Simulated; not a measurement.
# BaMg2Pt2, r2SCAN: a self-consistent calculation at fixed positions

Program: an electronic-structure code (development build), plane waves with its own PAW datasets. The cell is a known structure type with other elements put in, at an estimated volume. It was generated, and needn't be a real material.

## Input

Lengths are in Å, energies in eV and positions fractional. Keys for the starting density, mixing and convergence are left out.

```yaml
crystal:
  lattice:
    - [0.0, 4.722179, 0.0]
    - [4.722179, 0.0, 0.0]
    - [2.36109, 2.36109, -5.631072]
  atoms:
    - { symbol: Ba, position: [0.0, 0.0, 0.0] }
    - { symbol: Mg, position: [0.75, 0.25, 0.5] }
    - { symbol: Mg, position: [0.25, 0.75, 0.5] }
    - { symbol: Pt, position: [0.388, 0.388, 0.224] }
    - { symbol: Pt, position: [0.612, 0.612, 0.776] }
kpoints:
  mp_grid: { grid: [4, 4, 3], shift: [0.0, 0.0, 0.5] }
magnetization:
  spin_polarized: false
scf:
  occupations: { method: fermi_dirac, width: 0.0416 }
  lower_state_search: "off"
hamiltonian:
  pseudopotentials: { kind: paw }
  xc: r2scan
basis:
  ecutwfc: 500
```

## Result

- Free energy: -34894.5765 eV per cell, -6978.9153 eV per atom (its zero depends on the PAW datasets)
- Energy extrapolated to zero smearing: -34894.5733 eV per cell
- Valence electrons: 66
- k-points at the start of the run: 17
- Spin: not polarised

Electrons near each atom are the smooth valence density's integral over a sphere (radii in Å: Ba 1.40, Mg 1.40, Pt 1.40). The spheres may overlap, only waves up to 11 Å⁻¹ are summed, and the values aren't ionic charges.

| Atom | Electrons |
|---|---|
| Ba 1 | 7.36 |
| Mg 2 | 8.92 |
| Mg 3 | 8.92 |
| Pt 4 | 17.01 |
| Pt 5 | 17.01 |

Long-wave Fourier components of the smooth valence density, as its integral over the cell times exp(-iG·r), in electrons:

| h k l | d, Å | Re | Im |
|---|---|---|---|
| 0 0 1 | 5.631 | -5.58 | 0.00 |
| 0 1 0 | 4.355 | -15.9 | 0.00 |
| 0 1 1 | 4.355 | -15.9 | 0.00 |
| 1 0 0 | 4.355 | -15.9 | 0.00 |
| 1 0 1 | 4.355 | -15.9 | 0.00 |
| 1 1 1 | 3.339 | 13.1 | 0.00 |
| 1 -1 0 | 3.339 | 13.2 | 0.00 |
| 0 1 -1 | 2.939 | 14.4 | 0.00 |
| 1 0 2 | 2.939 | 14.4 | 0.00 |
| 1 0 -1 | 2.939 | 14.4 | 0.00 |
| 0 1 2 | 2.939 | 14.4 | 0.00 |
| 1 1 0 | 2.872 | 20.3 | 0.00 |
| 1 -1 1 | 2.872 | 20.3 | 0.00 |
| 1 1 2 | 2.872 | 20.3 | 0.00 |

This state isn't known to be the ground state.
